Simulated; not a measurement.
# CoO, PBE with spin-orbit coupling: a self-consistent calculation at fixed positions

Program: an electronic-structure code (development build), plane waves with its own PAW datasets. The cell is a known structure type with other elements put in, at an estimated volume. It was generated, and needn't be a real material.

## Input

Lengths are in Å, energies in eV and positions fractional. Keys for the starting density, mixing and convergence are left out.

```yaml
crystal:
  lattice:
    - [0.0, 2.104357, 2.104357]
    - [2.104357, 0.0, 2.104357]
    - [2.104357, 2.104357, 0.0]
  atoms:
    - { symbol: Co, position: [0.0, 0.0, 0.0], spin: 3, spin_axis: [0.0, 0.70711, 0.70711] }
    - { symbol: O, position: [0.5, 0.5, 0.5] }
kpoints:
  mp_grid: { grid: [7, 7, 7], shift: [0.0, 0.0, 0.0] }
magnetization:
  noncollinear: true
  spin_orbit: true
scf:
  occupations: { method: gaussian, width: 0.0825 }
hamiltonian:
  pseudopotentials: { kind: paw_fr }
  xc: pbe
basis:
  ecutwfc: 420
```

## Result

- Free energy: -5692.3555 eV per cell, -2846.1778 eV per atom (its zero depends on the PAW datasets)
- Energy extrapolated to zero smearing: -5692.3471 eV per cell
- Valence electrons: 23
- k-points at the start of the run: 64
- Spin: spinor wavefunctions
- Total spin moment of the cell: about (0.0, 1.9, 1.9) μB

Electrons near each atom are the smooth valence density's integral over a sphere (radii in Å: Co 1.39, O 0.95). The spheres may overlap, only waves up to 11 Å⁻¹ are summed, and the values aren't ionic charges. The spin moments are the program's own, under a smooth weight round each atom that overlaps its neighbours', so an atom can show some of a neighbour's spin and they needn't add up to the total.

| Atom | Electrons | Spin moment (x, y, z), μB |
|---|---|---|
| Co 1 | 16.61 | 0.00, 1.66, 1.66 |
| O 2 | 5.69 | 0.00, 0.40, 0.40 |

Long-wave Fourier components of the smooth valence density, as its integral over the cell times exp(-iG·r), in electrons:

| h k l | d, Å | Re | Im |
|---|---|---|---|
| 0 0 1 | 2.430 | 7.32 | 0.00 |
| 0 1 0 | 2.430 | 7.32 | 0.00 |
| 1 0 0 | 2.430 | 7.33 | 0.00 |
| 1 1 1 | 2.430 | 7.33 | 0.00 |
| 0 1 1 | 2.104 | 13.2 | 0.00 |
| 1 0 1 | 2.104 | 13.2 | 0.00 |
| 1 1 0 | 2.104 | 13.2 | 0.00 |
| 0 1 -1 | 1.488 | 8.83 | 0.00 |
| 1 0 -1 | 1.488 | 8.83 | 0.00 |
| 1 1 2 | 1.488 | 8.83 | 0.00 |
| 1 2 1 | 1.488 | 8.83 | 0.00 |
| 1 -1 0 | 1.488 | 8.83 | 0.00 |
| 2 1 1 | 1.488 | 8.84 | 0.00 |
| 0 1 2 | 1.269 | 4.46 | 0.00 |

This state isn't known to be the ground state.
